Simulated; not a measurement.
# La4As4Te4Sb, r2SCAN: a self-consistent calculation at fixed positions

Program: an electronic-structure code (development build), plane waves with its own PAW datasets. The cell is a crystal's, with a point defect. It was generated, and needn't be a real material.

## Input

Lengths are in Å, energies in eV and positions fractional. Keys for the starting density, mixing and convergence are left out.

```yaml
crystal:
  lattice:
    - [8.241833, -0.004792, 0.00292]
    - [-0.002551, 4.395685, -0.000491]
    - [0.003838, -0.001213, 10.844988]
  atoms:
    - { symbol: La, position: [0.230404, 0.273823, 0.333056] }
    - { symbol: La, position: [0.266668, 0.769163, 0.849144] }
    - { symbol: La, position: [0.714034, 0.224751, 0.143576] }
    - { symbol: La, position: [0.777729, 0.740342, 0.655335] }
    - { symbol: As, position: [0.086998, 0.259038, 0.046631] }
    - { symbol: As, position: [0.397988, 0.763154, 0.525134] }
    - { symbol: As, position: [0.594312, 0.267578, 0.470516] }
    - { symbol: As, position: [0.903501, 0.75553, 0.964786] }
    - { symbol: Te, position: [0.086604, 0.262561, 0.64615] }
    - { symbol: Te, position: [0.430576, 0.750179, 0.135368] }
    - { symbol: Te, position: [0.601287, 0.249637, 0.845558] }
    - { symbol: Te, position: [0.902849, 0.782441, 0.34944] }
    - { symbol: Sb, position: [0.414265, 0.220217, 0.657447] }
kpoints:
  mp_grid: { grid: [3, 4, 2], shift: [0.0, 0.0, 0.0] }
magnetization:
  spin_polarized: false
scf:
  occupations: { method: fermi_dirac }
  lower_state_search: "off"
hamiltonian:
  pseudopotentials: { kind: paw }
  xc: r2scan
basis:
  ecutwfc: 500
```

## Result

- Free energy: -79007.7150 eV per cell, -6077.5165 eV per atom (its zero depends on the PAW datasets)
- Energy extrapolated to zero smearing: -79007.6403 eV per cell
- Valence electrons: 183
- k-points at the start of the run: 14
- Spin: not polarised

Electrons near each atom are the smooth valence density's integral over a sphere (radii in Å: La 1.40, As 1.40, Te 1.40, Sb 1.40). The spheres may overlap, only waves up to 11 Å⁻¹ are summed, and the values aren't ionic charges.

| Atom | Electrons |
|---|---|
| La 1 | 8.06 |
| La 2 | 8.14 |
| La 3 | 8.11 |
| La 4 | 8.10 |
| As 5 | 13.85 |
| As 6 | 14.16 |
| As 7 | 14.05 |
| As 8 | 13.86 |
| Te 9 | 14.25 |
| Te 10 | 14.22 |
| Te 11 | 14.30 |
| Te 12 | 14.13 |
| Sb 13 | 13.54 |

Long-wave Fourier components of the smooth valence density, as its integral over the cell times exp(-iG·r), in electrons:

| h k l | d, Å | Re | Im |
|---|---|---|---|
| 0 0 1 | 10.845 | -6.41 | 11.2 |
| 1 0 0 | 8.242 | -11.8 | -3.76 |
| 1 0 1 | 6.564 | 22.9 | -3.14 |
| 1 0 -1 | 6.560 | 13.5 | 13.6 |
| 0 0 2 | 5.423 | 17.3 | -14.1 |
| 1 0 2 | 4.532 | -16.0 | 10.4 |
| 1 0 -2 | 4.529 | 19.3 | -6.95 |
| 0 1 0 | 4.396 | 3.53 | -11.0 |
| 2 0 0 | 4.121 | 20.7 | 8.34 |
| 0 1 -1 | 4.074 | -16.8 | 6.89 |
| 0 1 1 | 4.074 | 16.5 | 6.92 |
| 1 -1 0 | 3.880 | 4.49 | -7.22 |
| 1 1 0 | 3.877 | -6.42 | 8.75 |
| 2 0 1 | 3.853 | 9.02 | -5.26 |

This state isn't known to be the ground state.
